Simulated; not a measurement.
# Ba2Te8Al4, PBE: a self-consistent calculation at fixed positions

Program: an electronic-structure code (development build), plane waves with its own PAW datasets. The cell is a slab in vacuum. It was generated, and needn't be a real material.

## Input

Lengths are in Å, energies in eV and positions fractional. Keys for the starting density, mixing and convergence are left out.

```yaml
crystal:
  lattice:
    - [8.593229, 0.0, 0.0]
    - [-0.073304, -8.598053, 0.0]
    - [0.0, 0.0, 18.791771]
  atoms:
    - { symbol: Ba, position: [0.265222, 0.283706, 0.050609] }
    - { symbol: Ba, position: [0.739813, 0.720935, 0.053379] }
    - { symbol: Te, position: [0.099305, 0.907256, 0.319422] }
    - { symbol: Te, position: [0.920871, 0.427155, 0.315975] }
    - { symbol: Te, position: [0.40045, 0.612302, 0.309112] }
    - { symbol: Te, position: [0.603757, 0.092407, 0.305603] }
    - { symbol: Te, position: [0.418352, 0.928307, 0.140573] }
    - { symbol: Te, position: [0.608875, 0.396455, 0.149979] }
    - { symbol: Te, position: [0.089943, 0.573625, 0.13995] }
    - { symbol: Te, position: [0.905641, 0.097993, 0.125894] }
    - { symbol: Al, position: [0.223184, 0.751928, 0.047358] }
    - { symbol: Al, position: [0.778431, 0.235867, 0.044535] }
    - { symbol: Al, position: [0.262709, 0.744742, 0.22356] }
    - { symbol: Al, position: [0.752326, 0.259739, 0.220586] }
kpoints:
  mp_grid: { grid: [2, 2, 1], shift: [0.5, 0.5, 0.0] }
magnetization:
  spin_polarized: false
scf:
  occupations: { method: fermi_dirac }
  lower_state_search: "off"
hamiltonian:
  pseudopotentials: { kind: paw }
  xc: pbe
basis:
  ecutwfc: 420
```

## Result

- Free energy: -69887.5441 eV per cell, -4991.9674 eV per atom (its zero depends on the PAW datasets)
- Energy extrapolated to zero smearing: -69887.3737 eV per cell
- Valence electrons: 160
- k-points at the start of the run: 2
- Spin: not polarised

Electrons near each atom are the smooth valence density's integral over a sphere (radii in Å: Ba 1.40, Te 1.40, Al 1.40). The spheres may overlap, only waves up to 11 Å⁻¹ are summed, and the values aren't ionic charges.

| Atom | Electrons |
|---|---|
| Ba 1 | 7.29 |
| Ba 2 | 7.29 |
| Te 3 | 13.92 |
| Te 4 | 13.93 |
| Te 5 | 14.10 |
| Te 6 | 14.01 |
| Te 7 | 14.14 |
| Te 8 | 14.39 |
| Te 9 | 14.23 |
| Te 10 | 14.37 |
| Al 11 | 1.83 |
| Al 12 | 2.18 |
| Al 13 | 2.36 |
| Al 14 | 2.59 |

Long-wave Fourier components of the smooth valence density, as its integral over the cell times exp(-iG·r), in electrons:

| h k l | d, Å | Re | Im |
|---|---|---|---|
| 0 0 1 | 18.792 | 40.6 | -120 |
| 0 0 2 | 9.396 | -39.9 | -31.4 |
| 0 1 0 | 8.598 | -2.66 | -1.37 |
| 1 0 0 | 8.593 | 1.05 | 1.22 |
| 0 1 1 | 7.819 | -1.62 | -2.67 |
| 0 1 -1 | 7.819 | -0.90 | -6.34 |
| 1 0 1 | 7.815 | 0.11 | 3.25 |
| 1 0 -1 | 7.815 | -1.50 | 1.82 |
| 0 1 2 | 6.343 | -5.21 | -0.56 |
| 0 1 -2 | 6.343 | 7.46 | -2.29 |
| 1 0 2 | 6.341 | 8.23 | 2.55 |
| 1 0 -2 | 6.341 | 0.76 | -2.32 |
| 0 0 3 | 6.264 | 12.1 | -18.1 |
| 1 -1 0 | 6.104 | -32.8 | 1.19 |

This state isn't known to be the ground state.
